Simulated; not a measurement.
# CdMn3N, PBE0: a self-consistent calculation at fixed positions

Program: an electronic-structure code (development build), plane waves with its own PAW datasets. The cell is a known structure type with other elements put in, then strained and with its atoms displaced. It was generated, and needn't be a real material.

## Input

Lengths are in Å, energies in eV and positions fractional. Keys for the starting density, mixing and convergence are left out.

```yaml
crystal:
  lattice:
    - [4.025082, -0.001116, -0.014645]
    - [-0.001116, 4.08791, -0.023698]
    - [-0.014645, -0.023698, 4.114604]
  atoms:
    - { symbol: Cd, position: [0.989372, 0.044507, 0.988706] }
    - { symbol: Mn, position: [0.977803, 0.513276, 0.506531], spin: 4.5 }
    - { symbol: Mn, position: [0.531876, 0.996944, 0.527629], spin: 4.5 }
    - { symbol: Mn, position: [0.492298, 0.559282, 0.029155], spin: 4.5 }
    - { symbol: "N", position: [0.479436, 0.507953, 0.481166] }
kpoints:
  mp_grid: { grid: [3, 3, 3], shift: [0, 0, 0] }
magnetization:
  spin_polarized: true
scf:
  occupations: { method: fermi_dirac }
hamiltonian:
  pseudopotentials: { kind: paw }
  xc: pbe0
basis:
  ecutwfc: 420
```

## Result

The hybrid ran on the mesh above. Its free energy and density were then corrected to a 5×5×5 mesh, by adding the change that a PBE run showed between the two meshes.

- Free energy: -20336.5553 eV per cell, -4067.3111 eV per atom (its zero depends on the PAW datasets)
- Valence electrons: 70
- k-points at the start of the run: 14
- Spin: collinear
- Total spin moment of the cell: about 4.0 μB

Electrons near each atom are the smooth valence density's integral over a sphere (radii in Å: Cd 1.40, Mn 1.40, N 1.02). The spheres may overlap, only waves up to 11 Å⁻¹ are summed, and the values aren't ionic charges. The spin moments are the program's own, from other spheres that don't overlap.

| Atom | Electrons | Spin moment, μB |
|---|---|---|
| Cd 1 | 19.04 | -0.02 |
| Mn 2 | 14.57 | -3.55 |
| Mn 3 | 14.51 | 3.61 |
| Mn 4 | 14.60 | 3.42 |
| N 5 | 5.10 | -0.04 |

Long-wave Fourier components of the smooth valence density, as its integral over the cell times exp(-iG·r), in electrons:

| h k l | d, Å | Re | Im |
|---|---|---|---|
| 0 0 1 | 4.114 | -0.17 | 1.02 |
| 0 1 0 | 4.088 | 0.10 | 1.43 |
| 1 0 0 | 4.025 | 0.01 | 4.03 |
| 0 1 -1 | 2.917 | 5.85 | -5.60 |
| 1 0 -1 | 2.888 | 6.74 | -4.46 |
| 0 1 1 | 2.883 | 7.55 | 3.20 |
| 1 -1 0 | 2.869 | 5.07 | 9.11 |
| 1 1 0 | 2.867 | 5.62 | -4.44 |
| 1 0 1 | 2.867 | 5.48 | -0.69 |
| 1 1 -1 | 2.367 | 34.0 | -3.43 |
| 1 -1 1 | 2.357 | 32.6 | 3.94 |
| 1 -1 -1 | 2.350 | 32.1 | 9.65 |
| 1 1 1 | 2.338 | 32.5 | -9.17 |
| 0 0 2 | 2.057 | 33.8 | -4.19 |

This state isn't known to be the ground state.
